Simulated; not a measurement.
# S4La2K2Zn, PBE: a self-consistent calculation at fixed positions

Program: an electronic-structure code (development build), plane waves with its own PAW datasets. The cell is a crystal's, with a point defect. It was generated, and needn't be a real material.

## Input

Lengths are in Å, energies in eV and positions fractional. Keys for the starting density, mixing and convergence are left out.

```yaml
crystal:
  lattice:
    - [6.326306, 3.662886, -0.026197]
    - [-2.108071, 3.661678, -0.010522]
    - [2.095336, 1.192384, 7.280915]
  atoms:
    - { symbol: S, position: [0.264544, 0.492064, 0.704017] }
    - { symbol: S, position: [0.788135, 0.99987, 0.690684] }
    - { symbol: S, position: [0.239417, 0.030279, 0.283122] }
    - { symbol: S, position: [0.738697, 0.490032, 0.291924] }
    - { symbol: La, position: [0.997803, 0.555391, 0.501637] }
    - { symbol: La, position: [0.50664, 0.988624, 0.480894] }
    - { symbol: K, position: [0.017726, 0.004988, 0.017466] }
    - { symbol: K, position: [0.510936, 0.490863, 0.005438] }
    - { symbol: Zn, position: [0.383719, 0.037905, 0.859282] }
kpoints:
  mp_grid: { grid: [3, 4, 3], shift: [0.0, 0.0, 0.5] }
magnetization:
  spin_polarized: false
scf:
  occupations: { method: fermi_dirac }
  lower_state_search: "off"
hamiltonian:
  pseudopotentials: { kind: paw }
  xc: pbe
basis:
  ecutwfc: 420
```

## Result

- Free energy: -22514.7427 eV per cell, -2501.6381 eV per atom (its zero depends on the PAW datasets)
- Energy extrapolated to zero smearing: -22514.7403 eV per cell
- Valence electrons: 76
- k-points at the start of the run: 19
- Spin: not polarised

Electrons near each atom are the smooth valence density's integral over a sphere (radii in Å: S 1.32, La 1.40, K 1.40, Zn 1.40). The spheres may overlap, only waves up to 11 Å⁻¹ are summed, and the values aren't ionic charges.

| Atom | Electrons |
|---|---|
| S 1 | 5.39 |
| S 2 | 5.43 |
| S 3 | 5.38 |
| S 4 | 5.42 |
| La 5 | 8.29 |
| La 6 | 8.27 |
| K 7 | 7.93 |
| K 8 | 7.96 |
| Zn 9 | 11.34 |

Long-wave Fourier components of the smooth valence density, as its integral over the cell times exp(-iG·r), in electrons:

| h k l | d, Å | Re | Im |
|---|---|---|---|
| 0 0 1 | 7.289 | -1.03 | 6.23 |
| 1 0 0 | 6.948 | -7.55 | -7.40 |
| 1 0 1 | 6.057 | 0.16 | -11.0 |
| 1 0 -1 | 4.393 | -10.4 | -0.59 |
| 0 1 0 | 4.225 | 9.99 | -1.50 |
| 1 0 2 | 3.741 | 7.08 | -7.76 |
| 0 1 -1 | 3.663 | 4.45 | -9.72 |
| 0 1 1 | 3.648 | 6.31 | 1.99 |
| 0 0 2 | 3.645 | 8.40 | 7.47 |
| 1 1 0 | 3.616 | -5.74 | -3.87 |
| 1 -1 0 | 3.604 | -1.47 | -10.2 |
| 2 0 1 | 3.601 | -4.96 | 3.54 |
| 2 0 0 | 3.474 | 9.26 | 8.04 |
| 1 -1 1 | 3.466 | 10.1 | -9.24 |

This state isn't known to be the ground state.
